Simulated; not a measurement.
# La4Se4Cu4S4, revPBE: a self-consistent calculation at fixed positions

Program: an electronic-structure code (development build), plane waves with its own PAW datasets. The cell is a known structure type with other elements put in, at an estimated volume. It was generated, and needn't be a real material.

## Input

Lengths are in Å, energies in eV and positions fractional. Keys for the starting density, mixing and convergence are left out.

```yaml
crystal:
  lattice:
    - [6.248268, 0.0, 0.0]
    - [0.0, 7.473488, 0.0]
    - [-0.631599, 0.0, 7.15448]
  atoms:
    - { symbol: La, position: [0.35383, 0.03108, 0.22166] }
    - { symbol: La, position: [0.64617, 0.53108, 0.27834] }
    - { symbol: La, position: [0.64617, 0.96892, 0.77834] }
    - { symbol: La, position: [0.35383, 0.46892, 0.72166] }
    - { symbol: Se, position: [0.12498, 0.39784, 0.27801] }
    - { symbol: Se, position: [0.87502, 0.89784, 0.22199] }
    - { symbol: Se, position: [0.87502, 0.60216, 0.72199] }
    - { symbol: Se, position: [0.12498, 0.10216, 0.77801] }
    - { symbol: Cu, position: [0.06688, 0.66396, 0.04289] }
    - { symbol: Cu, position: [0.93312, 0.16396, 0.45711] }
    - { symbol: Cu, position: [0.93312, 0.33604, 0.95711] }
    - { symbol: Cu, position: [0.06688, 0.83604, 0.54289] }
    - { symbol: S, position: [0.59187, 0.27128, 0.00154] }
    - { symbol: S, position: [0.40813, 0.77128, 0.49846] }
    - { symbol: S, position: [0.40813, 0.72872, 0.99846] }
    - { symbol: S, position: [0.59187, 0.22872, 0.50154] }
kpoints:
  mp_grid: { grid: [3, 3, 3], shift: [0.5, 0.0, 0.0] }
magnetization:
  spin_polarized: false
scf:
  occupations: { method: cold, width: 0.0171 }
  lower_state_search: "off"
hamiltonian:
  pseudopotentials: { kind: paw }
  xc: revpbe
basis:
  ecutwfc: 420
```

## Result

- Free energy: -77076.9509 eV per cell, -4817.3094 eV per atom (its zero depends on the PAW datasets)
- Energy extrapolated to zero smearing: -77076.9509 eV per cell
- Valence electrons: 208
- k-points at the start of the run: 10
- Spin: not polarised

Electrons near each atom are the smooth valence density's integral over a sphere (radii in Å: La 1.40, Se 1.40, Cu 1.40, S 1.32). The spheres may overlap, only waves up to 11 Å⁻¹ are summed, and the values aren't ionic charges.

| Atom | Electrons |
|---|---|
| La 1 | 8.22 |
| La 2 | 8.22 |
| La 3 | 8.22 |
| La 4 | 8.22 |
| Se 5 | 15.11 |
| Se 6 | 15.11 |
| Se 7 | 15.11 |
| Se 8 | 15.11 |
| Cu 9 | 18.62 |
| Cu 10 | 18.62 |
| Cu 11 | 18.62 |
| Cu 12 | 18.62 |
| S 13 | 5.56 |
| S 14 | 5.56 |
| S 15 | 5.56 |
| S 16 | 5.56 |

Long-wave Fourier components of the smooth valence density, as its integral over the cell times exp(-iG·r), in electrons:

| h k l | d, Å | Re | Im |
|---|---|---|---|
| 1 0 0 | 6.224 | 68.5 | 0.00 |
| 0 1 1 | 5.168 | -23.6 | 0.00 |
| 0 1 -1 | 5.168 | -23.6 | 0.00 |
| 1 1 0 | 4.783 | 5.94 | 0.00 |
| 1 -1 0 | 4.783 | -5.94 | 0.00 |
| 1 1 -1 | 4.106 | -38.8 | 0.00 |
| 1 -1 -1 | 4.106 | -38.8 | 0.00 |
| 1 1 1 | 3.857 | -10.6 | 0.00 |
| 1 -1 1 | 3.857 | -10.6 | 0.00 |
| 0 2 0 | 3.737 | -9.61 | 0.00 |
| 0 0 2 | 3.577 | 2.38 | 0.00 |
| 0 2 1 | 3.312 | 22.6 | 0.00 |
| 0 2 -1 | 3.312 | -22.6 | 0.00 |
| 0 1 2 | 3.227 | 34.3 | 0.00 |

This state isn't known to be the ground state.
